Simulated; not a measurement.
# Na4Mg2SnAs, a composed functional: a self-consistent calculation at fixed positions

Program: an electronic-structure code (development build), plane waves with its own PAW datasets. The cell is a crystal's, with a point defect. It was generated, and needn't be a real material.

## Input

Lengths are in Å, energies in eV and positions fractional. Keys for the starting density, mixing and convergence are left out.

```yaml
crystal:
  lattice:
    - [5.080412, 0.007077, 0.014346]
    - [-2.534077, 4.427708, -0.011204]
    - [0.028686, -0.009308, 10.206148]
  atoms:
    - { symbol: Na, position: [0.334841, 0.693285, 0.580829] }
    - { symbol: Na, position: [0.664255, 0.325949, 0.08863] }
    - { symbol: Na, position: [0.345987, 0.678007, 0.931985] }
    - { symbol: Na, position: [0.637179, 0.337763, 0.422266] }
    - { symbol: Mg, position: [0.988395, 0.988227, 0.23946] }
    - { symbol: Mg, position: [0.006812, 0.989599, 0.756961] }
    - { symbol: Sn, position: [0.309209, 0.672817, 0.257284] }
    - { symbol: As, position: [0.657217, 0.359705, 0.7468] }
kpoints:
  mp_grid: { grid: [4, 4, 2], shift: [0.0, 0.0, 0.5] }
magnetization:
  spin_polarized: false
scf:
  occupations: { method: fermi_dirac, width: 0.0747 }
  lower_state_search: "off"
hamiltonian:
  pseudopotentials: { kind: paw }
  xc:
    exchange: { pbe: { weight: 1.0, kappa: 0.701, mu: 0.1807 } }
    correlation: lyp
basis:
  ecutwfc: 420
```

## Result

- Free energy: -20588.9608 eV per cell, -2573.6201 eV per atom (its zero depends on the PAW datasets)
- Energy extrapolated to zero smearing: -20588.9372 eV per cell
- Valence electrons: 85
- k-points at the start of the run: 16
- Spin: not polarised

Electrons near each atom are the smooth valence density's integral over a sphere (radii in Å: Na 1.40, Mg 1.40, Sn 1.40, As 1.40). The spheres may overlap, only waves up to 11 Å⁻¹ are summed, and the values aren't ionic charges.

| Atom | Electrons |
|---|---|
| Na 1 | 8.24 |
| Na 2 | 8.25 |
| Na 3 | 8.24 |
| Na 4 | 8.25 |
| Mg 5 | 8.86 |
| Mg 6 | 8.79 |
| Sn 7 | 12.33 |
| As 8 | 13.89 |

Long-wave Fourier components of the smooth valence density, as its integral over the cell times exp(-iG·r), in electrons:

| h k l | d, Å | Re | Im |
|---|---|---|---|
| 0 0 1 | 10.206 | 0.17 | 0.33 |
| 0 0 2 | 5.103 | -24.4 | -1.15 |
| 0 1 0 | 4.431 | -9.97 | 1.86 |
| 1 0 0 | 4.413 | -11.3 | 0.05 |
| 1 -1 0 | 4.402 | -9.15 | -5.79 |
| 0 1 -1 | 4.067 | -4.74 | 1.65 |
| 0 1 1 | 4.062 | 6.96 | -2.02 |
| 1 0 1 | 4.056 | -5.35 | -1.46 |
| 1 -1 1 | 4.051 | 8.71 | 4.05 |
| 1 0 -1 | 4.045 | 8.71 | 2.88 |
| 1 -1 -1 | 4.034 | -7.26 | -0.92 |
| 0 0 3 | 3.402 | -0.35 | -2.21 |
| 0 1 -2 | 3.349 | -9.55 | 1.72 |
| 1 0 2 | 3.345 | -12.6 | -3.16 |

This state isn't known to be the ground state.
